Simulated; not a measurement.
# Ca2C2O6, PBE0: a self-consistent calculation at fixed positions

Program: an electronic-structure code (development build), plane waves with its own PAW datasets. The cell is strained, with displaced atoms. It was generated, and needn't be a real material.

## Input

Lengths are in Å, energies in eV and positions fractional. Keys for the starting density, mixing and convergence are left out.

```yaml
crystal:
  lattice:
    - [2.539753, 4.405239, -0.001068]
    - [-2.546411, 4.409083, -0.001684]
    - [-2.543476, 1.469126, 5.914065]
  atoms:
    - { symbol: Ca, position: [0.00932, 0.98486, 0.002451] }
    - { symbol: Ca, position: [0.509883, 0.991105, 0.514316] }
    - { symbol: C, position: [0.23245, 0.499173, 0.751039] }
    - { symbol: C, position: [0.725963, 0.471565, 0.272528] }
    - { symbol: O, position: [0.529525, 0.229144, 0.750509] }
    - { symbol: O, position: [0.227793, 0.784464, 0.734734] }
    - { symbol: O, position: [0.966137, 0.523008, 0.732752] }
    - { symbol: O, position: [0.503149, 0.745225, 0.24071] }
    - { symbol: O, position: [0.763191, 0.238188, 0.237964] }
    - { symbol: O, position: [0.001528, 0.497123, 0.246428] }
kpoints:
  mp_grid: { grid: [3, 3, 2], shift: [0, 0, 0] }
magnetization:
  spin_polarized: false
scf:
  occupations: { method: gaussian, width: 0.0398 }
hamiltonian:
  pseudopotentials: { kind: paw }
  xc: pbe0
basis:
  ecutwfc: 420
```

## Result

The hybrid ran on the mesh above. Its free energy and density were then corrected to a 4×5×3 mesh, by adding the change that a PBE run showed between the two meshes.

- Free energy: -7547.0246 eV per cell, -754.7025 eV per atom (its zero depends on the PAW datasets)
- Valence electrons: 64
- k-points at the start of the run: 10
- Spin: not polarised

Electrons near each atom are the smooth valence density's integral over a sphere (radii in Å: Ca 1.40, C 1.06, O 0.95). The spheres may overlap, only waves up to 11 Å⁻¹ are summed, and the values aren't ionic charges.

| Atom | Electrons |
|---|---|
| Ca 1 | 8.42 |
| Ca 2 | 8.44 |
| C 3 | 4.97 |
| C 4 | 6.02 |
| O 5 | 5.78 |
| O 6 | 5.84 |
| O 7 | 5.96 |
| O 8 | 6.10 |
| O 9 | 6.09 |
| O 10 | 5.79 |

Long-wave Fourier components of the smooth valence density, as the integral over the cell of the density times exp(-iG·r), in electrons:

| h k l | d, Å | Re | Im |
|---|---|---|---|
| 0 0 1 | 5.915 | -0.65 | 0.51 |
| 1 1 0 | 4.278 | 0.81 | -0.41 |
| 0 1 1 | 4.278 | -0.50 | 1.92 |
| 1 0 0 | 4.273 | 1.13 | 2.18 |
| 0 1 0 | 3.949 | 0.24 | 1.17 |
| 1 1 1 | 3.946 | -0.71 | -1.07 |
| 1 0 -1 | 3.944 | -0.35 | -0.39 |
| 1 1 -1 | 3.127 | 24.3 | 1.46 |
| 0 1 2 | 3.126 | 23.8 | -0.03 |
| 1 0 1 | 3.125 | 22.2 | -0.21 |
| 0 0 2 | 2.957 | -19.5 | -3.78 |
| 0 1 -1 | 2.765 | 1.45 | -2.05 |
| 1 1 2 | 2.763 | -0.75 | 1.36 |
| 1 0 -2 | 2.763 | -0.33 | -1.64 |

This state isn't known to be the ground state.
